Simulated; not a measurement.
# MgSr, a composed functional: a self-consistent calculation at fixed positions

Program: an electronic-structure code (development build), plane waves with its own PAW datasets. The cell matches entry 1522615 of the Crystallography Open Database, at 1.016 times its volume per atom.

## Input

Lengths are in Å, energies in eV and positions fractional. Keys for the starting density, mixing and convergence are left out.

```yaml
crystal:
  lattice:
    - [3.928908, 0.0, 0.0]
    - [0.0, 3.928908, 0.0]
    - [0.0, 0.0, 3.928908]
  atoms:
    - { symbol: Mg, position: [0.0, 0.0, 0.0] }
    - { symbol: Sr, position: [0.5, 0.5, 0.5] }
kpoints:
  mp_grid: { grid: [3, 3, 3], shift: [0, 0, 0] }
magnetization:
  spin_polarized: false
scf:
  occupations: { method: methfessel_paxton, width: 0.136 }
hamiltonian:
  pseudopotentials: { kind: paw }
  xc: { preset: r2scan0, exx: 0.058 }
basis:
  ecutwfc: 500
```

## Result

The hybrid ran on the mesh above. Its free energy and density were then corrected to a 5×5×5 mesh, by adding the change that an r2SCAN run showed between the two meshes.

- Free energy: -5481.1803 eV per cell, -2740.5901 eV per atom (its zero depends on the PAW datasets)
- Valence electrons: 20
- k-points at the start of the run: 4
- Spin: not polarised

Electrons near each atom are the smooth valence density's integral over a sphere (radii in Å: Mg 1.40, Sr 1.40). The spheres may overlap, only waves up to 11 Å⁻¹ are summed, and the values aren't ionic charges.

| Atom | Electrons |
|---|---|
| Mg 1 | 8.89 |
| Sr 2 | 8.07 |

Long-wave Fourier components of the smooth valence density, as its integral over the cell times exp(-iG·r), in electrons:

| h k l | d, Å | Re | Im |
|---|---|---|---|
| 0 0 1 | 3.929 | 1.92 | 0.00 |
| 0 1 0 | 3.929 | 1.92 | 0.00 |
| 1 0 0 | 3.929 | 1.92 | 0.00 |
| 0 1 1 | 2.778 | 11.0 | 0.00 |
| 0 1 -1 | 2.778 | 11.0 | 0.00 |
| 1 0 1 | 2.778 | 11.0 | 0.00 |
| 1 0 -1 | 2.778 | 11.0 | 0.00 |
| 1 1 0 | 2.778 | 11.0 | 0.00 |
| 1 -1 0 | 2.778 | 11.0 | 0.00 |
| 1 1 1 | 2.268 | 3.02 | 0.00 |
| 1 1 -1 | 2.268 | 3.02 | 0.00 |
| 1 -1 1 | 2.268 | 3.02 | 0.00 |
| 1 -1 -1 | 2.268 | 3.02 | 0.00 |
| 0 0 2 | 1.964 | 7.94 | 0.00 |

This state isn't known to be the ground state.
